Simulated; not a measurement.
# Pr2Lu2Se6, r2SCAN: a self-consistent calculation at fixed positions

Program: an electronic-structure code (development build), plane waves with its own PAW datasets. The cell is disordered. It was generated, and needn't be a real material.

## Input

Lengths are in Å, energies in eV and positions fractional. Keys for the starting density, mixing and convergence are left out.

```yaml
crystal:
  lattice:
    - [6.889636, 1.676806, -0.570914]
    - [1.236669, 5.903214, 0.750794]
    - [-0.973897, 0.949945, 7.292158]
  atoms:
    - { symbol: Pr, position: [0.504288, 0.432379, 0.756874] }
    - { symbol: Pr, position: [0.977574, 0.5326, 0.863777] }
    - { symbol: Lu, position: [0.278296, 0.106325, 0.53218] }
    - { symbol: Lu, position: [0.24688, 0.875399, 0.981836] }
    - { symbol: Se, position: [0.884985, 0.56075, 0.24708] }
    - { symbol: Se, position: [0.498422, 0.430495, 0.338288] }
    - { symbol: Se, position: [0.846534, 0.065308, 0.589294] }
    - { symbol: Se, position: [0.652949, 0.712514, 0.461994] }
    - { symbol: Se, position: [0.090548, 0.820453, 0.334178] }
    - { symbol: Se, position: [0.600107, 0.038889, 0.146478] }
kpoints:
  mp_grid: { grid: [3, 4, 3], shift: [0.0, 0.5, 0.5] }
magnetization:
  spin_polarized: false
scf:
  occupations: { method: gaussian, width: 0.0957 }
  lower_state_search: standard
hamiltonian:
  pseudopotentials: { kind: paw }
  xc: r2scan
basis:
  ecutwfc: 500
```

## Result

- Free energy: -76253.2004 eV per cell, -7625.3200 eV per atom (its zero depends on the PAW datasets)
- Energy extrapolated to zero smearing: -76253.1206 eV per cell
- Valence electrons: 172
- k-points at the start of the run: 18
- Spin: not polarised

Electrons near each atom are the smooth valence density's integral over a sphere (radii in Å: Pr 1.40, Lu 1.40, Se 1.40). The spheres may overlap, only waves up to 11 Å⁻¹ are summed, and the values aren't ionic charges.

| Atom | Electrons |
|---|---|
| Pr 1 | 10.40 |
| Pr 2 | 10.38 |
| Lu 3 | 22.70 |
| Lu 4 | 22.74 |
| Se 5 | 15.11 |
| Se 6 | 15.01 |
| Se 7 | 15.00 |
| Se 8 | 15.18 |
| Se 9 | 14.97 |
| Se 10 | 15.01 |

Long-wave Fourier components of the smooth valence density, as its integral over the cell times exp(-iG·r), in electrons:

| h k l | d, Å | Re | Im |
|---|---|---|---|
| 0 0 1 | 6.902 | -25.0 | -21.3 |
| 1 0 0 | 6.169 | -6.75 | -8.81 |
| 1 0 -1 | 5.494 | -5.61 | -14.8 |
| 1 1 0 | 5.460 | 3.60 | -8.72 |
| 0 1 0 | 5.224 | 17.8 | 16.3 |
| 0 1 1 | 5.030 | 13.8 | 20.3 |
| 1 1 1 | 4.447 | 15.3 | 10.4 |
| 1 1 -1 | 4.134 | -3.05 | -4.27 |
| 1 0 1 | 4.035 | 15.0 | -7.62 |
| 0 1 -1 | 3.633 | -17.7 | 7.19 |
| 1 -1 -1 | 3.513 | -32.7 | -8.64 |
| 1 0 -2 | 3.493 | -19.6 | -33.8 |
| 2 1 0 | 3.471 | -26.3 | -17.8 |
| 0 0 2 | 3.451 | 16.7 | 7.71 |

This state isn't known to be the ground state.
